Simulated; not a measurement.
# Ge2Ba2HgZn, r2SCAN: a self-consistent calculation at fixed positions

Program: an electronic-structure code (development build), plane waves with its own PAW datasets. The cell is a crystal's, with a point defect. It was generated, and needn't be a real material.

## Input

Lengths are in Å, energies in eV and positions fractional. Keys for the starting density, mixing and convergence are left out.

```yaml
crystal:
  lattice:
    - [4.690015, -0.04052, -0.04641]
    - [-2.380099, 4.123673, 0.027238]
    - [-0.100535, 0.010088, 9.826393]
  atoms:
    - { symbol: Ge, position: [0.394872, 0.618395, 0.248705] }
    - { symbol: Ge, position: [0.681784, 0.380135, 0.752713] }
    - { symbol: Ba, position: [0.971724, 0.982775, 0.993976] }
    - { symbol: Ba, position: [0.978899, 0.995236, 0.494307] }
    - { symbol: Hg, position: [0.28231, 0.547026, 0.733228] }
    - { symbol: Zn, position: [0.677297, 0.36454, 0.253262] }
kpoints:
  mp_grid: { grid: [5, 5, 2], shift: [0.5, 0.5, 0.5] }
magnetization:
  spin_polarized: false
scf:
  occupations: { method: fermi_dirac }
  lower_state_search: "off"
hamiltonian:
  pseudopotentials: { kind: paw }
  xc: r2scan
basis:
  ecutwfc: 500
```

## Result

- Free energy: -37690.3440 eV per cell, -6281.7240 eV per atom (its zero depends on the PAW datasets)
- Energy extrapolated to zero smearing: -37690.3182 eV per cell
- Valence electrons: 80
- k-points at the start of the run: 25
- Spin: not polarised

Electrons near each atom are the smooth valence density's integral over a sphere (radii in Å: Ge 1.40, Ba 1.40, Hg 1.40, Zn 1.40). The spheres may overlap, only waves up to 11 Å⁻¹ are summed, and the values aren't ionic charges.

| Atom | Electrons |
|---|---|
| Ge 1 | 12.96 |
| Ge 2 | 13.06 |
| Ba 3 | 7.32 |
| Ba 4 | 7.35 |
| Hg 5 | 18.77 |
| Zn 6 | 11.24 |

Long-wave Fourier components of the smooth valence density, as its integral over the cell times exp(-iG·r), in electrons:

| h k l | d, Å | Re | Im |
|---|---|---|---|
| 0 0 1 | 9.825 | -1.91 | 7.42 |
| 0 0 2 | 4.912 | -38.1 | -1.91 |
| 0 1 0 | 4.103 | -27.2 | -2.20 |
| 1 -1 0 | 4.101 | 3.73 | 7.67 |
| 1 0 0 | 4.041 | -10.7 | -1.24 |
| 1 -1 -1 | 3.810 | 2.14 | 1.48 |
| 0 1 1 | 3.788 | 4.94 | -7.62 |
| 0 1 -1 | 3.784 | -2.21 | 7.60 |
| 1 -1 1 | 3.760 | -1.76 | -4.71 |
| 1 0 -1 | 3.759 | -5.80 | -3.62 |
| 1 0 1 | 3.716 | 6.18 | 6.95 |
| 0 0 3 | 3.275 | 3.94 | -3.83 |
| 1 -1 -2 | 3.177 | 10.1 | -5.01 |
| 0 1 2 | 3.152 | 41.0 | 6.12 |

This state isn't known to be the ground state.
